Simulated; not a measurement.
# Cs2O6C6, BLYP: a self-consistent calculation at fixed positions

Program: an electronic-structure code (development build), plane waves with its own PAW datasets. The cell is a known structure type with other elements put in, at an estimated volume. It was generated, and needn't be a real material.

## Input

Lengths are in Å, energies in eV and positions fractional. Keys for the starting density, mixing and convergence are left out.

```yaml
crystal:
  lattice:
    - [6.291822, 4.197563, 0.0]
    - [6.291822, -4.197563, 0.0]
    - [0.456024, 0.0, -3.7519]
  atoms:
    - { symbol: Cs, position: [0.66195, 0.66195, 0.9178] }
    - { symbol: Cs, position: [0.33805, 0.33805, 0.0822] }
    - { symbol: O, position: [0.3267, 0.6733, 0.5] }
    - { symbol: O, position: [0.6733, 0.3267, 0.5] }
    - { symbol: O, position: [0.3259, 0.0047, 0.7406] }
    - { symbol: O, position: [0.9953, 0.6741, 0.2594] }
    - { symbol: O, position: [0.6741, 0.9953, 0.2594] }
    - { symbol: O, position: [0.0047, 0.3259, 0.7406] }
    - { symbol: C, position: [0.1768, 0.8232, 0.5] }
    - { symbol: C, position: [0.8232, 0.1768, 0.5] }
    - { symbol: C, position: [0.1768, 0.001, 0.6286] }
    - { symbol: C, position: [0.999, 0.8232, 0.3714] }
    - { symbol: C, position: [0.8232, 0.999, 0.3714] }
    - { symbol: C, position: [0.001, 0.1768, 0.6286] }
kpoints:
  mp_grid: { grid: [3, 3, 5], shift: [0.5, 0.5, 0.0] }
magnetization:
  spin_polarized: false
scf:
  occupations: { method: cold, width: 0.1818 }
  lower_state_search: "off"
hamiltonian:
  pseudopotentials: { kind: paw }
  xc: blyp
total_charge: -1
basis:
  ecutwfc: 420
```

## Result

- Free energy: -16297.5672 eV per cell, -1164.1119 eV per atom (its zero depends on the PAW datasets)
- Energy extrapolated to zero smearing: -16297.5505 eV per cell
- Valence electrons: 79
- k-points at the start of the run: 16
- Spin: not polarised

Electrons near each atom are the smooth valence density's integral over a sphere (radii in Å: Cs 1.40, O 0.95, C 1.06). The spheres may overlap, only waves up to 11 Å⁻¹ are summed, and the values aren't ionic charges.

| Atom | Electrons |
|---|---|
| Cs 1 | 6.76 |
| Cs 2 | 6.76 |
| O 3 | 5.95 |
| O 4 | 5.95 |
| O 5 | 5.96 |
| O 6 | 5.96 |
| O 7 | 5.96 |
| O 8 | 5.96 |
| C 9 | 5.15 |
| C 10 | 5.15 |
| C 11 | 5.18 |
| C 12 | 5.18 |
| C 13 | 5.18 |
| C 14 | 5.18 |

Long-wave Fourier components of the smooth valence density, as its integral over the cell times exp(-iG·r), in electrons:

| h k l | d, Å | Re | Im |
|---|---|---|---|
| 0 1 0 | 6.968 | 6.73 | 0.00 |
| 1 0 0 | 6.968 | 6.73 | 0.00 |
| 1 1 0 | 6.246 | 7.13 | 0.00 |
| 1 -1 0 | 4.198 | -3.25 | 0.00 |
| 0 0 1 | 3.752 | -16.6 | 0.00 |
| 1 2 0 | 3.730 | -5.13 | 0.00 |
| 2 1 0 | 3.730 | -5.13 | 0.00 |
| 0 2 0 | 3.484 | -5.75 | 0.00 |
| 2 0 0 | 3.484 | -5.75 | 0.00 |
| 1 1 1 | 3.403 | 6.46 | 0.00 |
| 0 1 1 | 3.400 | 2.33 | 0.00 |
| 1 0 1 | 3.400 | 2.33 | 0.00 |
| 0 1 -1 | 3.214 | -14.8 | 0.00 |
| 1 0 -1 | 3.214 | -14.8 | 0.00 |

This state isn't known to be the ground state.
